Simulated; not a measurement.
# Na5SCoO2, BLYP +U: a self-consistent calculation at fixed positions

Program: an electronic-structure code (development build), plane waves with its own PAW datasets. The cell matches entry 1534561 of the Crystallography Open Database, at 0.998 times its volume per atom.

## Input

Lengths are in Å, energies in eV and positions fractional. Keys for the starting density, mixing and convergence are left out.

```yaml
crystal:
  lattice:
    - [4.594806, 0.0, 0.0]
    - [0.0, 4.594806, 0.0]
    - [0.0, 0.0, 8.05043]
  atoms:
    - { symbol: Na, position: [0.0, 0.0, 0.5] }
    - { symbol: S, position: [0.5, 0.5, 0.5] }
    - { symbol: Na, position: [0.0, 0.5, 0.2558] }
    - { symbol: Na, position: [0.5, 0.0, 0.2558] }
    - { symbol: Na, position: [0.0, 0.5, 0.7442] }
    - { symbol: Na, position: [0.5, 0.0, 0.7442] }
    - { symbol: Co, position: [0.0, 0.0, 0.0] }
    - { symbol: O, position: [0.0, 0.0, 0.2187] }
    - { symbol: O, position: [0.0, 0.0, 0.7813] }
kpoints:
  mp_grid: { grid: [4, 4, 3], shift: [0.0, 0.0, 0.0] }
magnetization:
  spin_polarized: true
scf:
  occupations: { method: fermi_dirac, width: 0.0594 }
hamiltonian:
  pseudopotentials: { kind: paw }
  xc: blyp
  hubbard:
    projectors: all-electron-ortho-atomic
    sites: [{ species: Co, l: d, u_eff: 3.53 }]
    double_counting: amf
basis:
  ecutwfc: 420
```

## Result

- Free energy: -14634.1508 eV per cell, -1626.0168 eV per atom (its zero depends on the PAW datasets)
- Energy extrapolated to zero smearing: -14634.1508 eV per cell
- Valence electrons: 80
- k-points at the start of the run: 26 (the crystal's symmetry wasn't imposed)
- Spin: collinear
- Total spin moment of the cell: about 2.0 μB

Electrons near each atom are the smooth valence density's integral over a sphere (radii in Å: Na 1.40, S 1.32, Co 1.39, O 0.95). The spheres may overlap, only waves up to 11 Å⁻¹ are summed, and the values aren't ionic charges. The spin moments are the program's own, from other spheres that don't overlap.

| Atom | Electrons | Spin moment, μB |
|---|---|---|
| Na 1 | 8.38 | 0.00 |
| S 2 | 5.28 | 0.00 |
| Na 3 | 8.38 | 0.00 |
| Na 4 | 8.38 | 0.00 |
| Na 5 | 8.38 | 0.00 |
| Na 6 | 8.38 | 0.00 |
| Co 7 | 17.28 | 1.52 |
| O 8 | 5.72 | 0.08 |
| O 9 | 5.72 | 0.08 |

Eigenvalues of the Hubbard occupation matrices (spin up; spin down):

- Co 7 3d: 0.69 0.99 0.99 1.00 1.00; 0.11 0.11 0.72 0.98 0.98

Long-wave Fourier components of the smooth valence density, as its integral over the cell times exp(-iG·r), in electrons:

| h k l | d, Å | Re | Im |
|---|---|---|---|
| 0 0 1 | 8.050 | 3.24 | 0.00 |
| 0 1 0 | 4.595 | 28.9 | 0.00 |
| 1 0 0 | 4.595 | 28.9 | 0.00 |
| 0 0 2 | 4.025 | -13.7 | 0.00 |
| 0 1 1 | 3.991 | 12.8 | 0.00 |
| 0 1 -1 | 3.991 | 12.8 | 0.00 |
| 1 0 1 | 3.991 | 12.8 | 0.00 |
| 1 0 -1 | 3.991 | 12.8 | 0.00 |
| 1 1 0 | 3.249 | 4.98 | 0.00 |
| 1 -1 0 | 3.249 | 4.98 | 0.00 |
| 0 1 2 | 3.028 | 7.96 | 0.00 |
| 0 1 -2 | 3.028 | 7.96 | 0.00 |
| 1 0 2 | 3.028 | 7.96 | 0.00 |
| 1 0 -2 | 3.028 | 7.97 | 0.00 |

This state isn't known to be the ground state.
